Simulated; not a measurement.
# Ru2Sn7Mg2, PBE: a self-consistent calculation at fixed positions

Program: an electronic-structure code (development build), plane waves with its own PAW datasets. The cell is a crystal's, with a point defect. It was generated, and needn't be a real material.

## Input

Lengths are in Å, energies in eV and positions fractional. Keys for the starting density, mixing and convergence are left out.

```yaml
crystal:
  lattice:
    - [-0.000731, 6.706068, 0.016086]
    - [6.596306, -0.000731, 0.218183]
    - [3.117003, 3.33934, -5.560141]
  atoms:
    - { symbol: Ru, position: [0.255663, 0.276184, 0.477719] }
    - { symbol: Ru, position: [0.750836, 0.754586, 0.489703] }
    - { symbol: Sn, position: [0.719973, 0.547325, 0.272944] }
    - { symbol: Sn, position: [0.483782, 0.037355, 0.291912] }
    - { symbol: Sn, position: [0.019604, 0.212034, 0.262007] }
    - { symbol: Sn, position: [0.234971, 0.71648, 0.28243] }
    - { symbol: Sn, position: [0.755681, 0.282522, 0.738267] }
    - { symbol: Sn, position: [0.998899, 0.791063, 0.693133] }
    - { symbol: Sn, position: [0.469127, 0.980963, 0.722254] }
    - { symbol: Mg, position: [0.999835, 0.007799, 0.988665] }
    - { symbol: Mg, position: [0.506341, 0.508055, 0.000872] }
kpoints:
  mp_grid: { grid: [3, 3, 3], shift: [0.0, 0.5, 0.0] }
magnetization:
  spin_polarized: false
scf:
  occupations: { method: fermi_dirac }
  lower_state_search: "off"
hamiltonian:
  pseudopotentials: { kind: paw }
  xc: pbe
basis:
  ecutwfc: 420
```

## Result

- Free energy: -57773.8833 eV per cell, -5252.1712 eV per atom (its zero depends on the PAW datasets)
- Energy extrapolated to zero smearing: -57773.7850 eV per cell
- Valence electrons: 150
- k-points at the start of the run: 14
- Spin: not polarised

Electrons near each atom are the smooth valence density's integral over a sphere (radii in Å: Ru 1.40, Sn 1.40, Mg 1.40). The spheres may overlap, only waves up to 11 Å⁻¹ are summed, and the values aren't ionic charges.

| Atom | Electrons |
|---|---|
| Ru 1 | 15.17 |
| Ru 2 | 15.17 |
| Sn 3 | 12.34 |
| Sn 4 | 12.44 |
| Sn 5 | 12.28 |
| Sn 6 | 12.37 |
| Sn 7 | 12.29 |
| Sn 8 | 12.28 |
| Sn 9 | 12.33 |
| Mg 10 | 9.02 |
| Mg 11 | 9.09 |

Long-wave Fourier components of the smooth valence density, as its integral over the cell times exp(-iG·r), in electrons:

| h k l | d, Å | Re | Im |
|---|---|---|---|
| 0 1 0 | 5.862 | 11.0 | 2.23 |
| 1 0 0 | 5.784 | -0.92 | 7.13 |
| 1 0 1 | 5.760 | -12.7 | 2.40 |
| 0 0 1 | 5.668 | -24.9 | -14.1 |
| 0 1 1 | 5.541 | -2.97 | 7.59 |
| 1 -1 0 | 4.700 | 11.6 | -12.4 |
| 1 1 1 | 4.698 | 22.5 | 0.48 |
| 1 1 0 | 3.708 | -4.97 | -9.19 |
| 1 -1 1 | 3.697 | 7.26 | -4.73 |
| 1 -1 -1 | 3.544 | -11.6 | 11.0 |
| 1 1 2 | 3.532 | -2.76 | 9.21 |
| 0 1 -1 | 3.373 | -0.92 | -13.4 |
| 2 0 1 | 3.353 | 22.9 | 8.33 |
| 1 0 -1 | 3.299 | 10.3 | -0.48 |

This state isn't known to be the ground state.
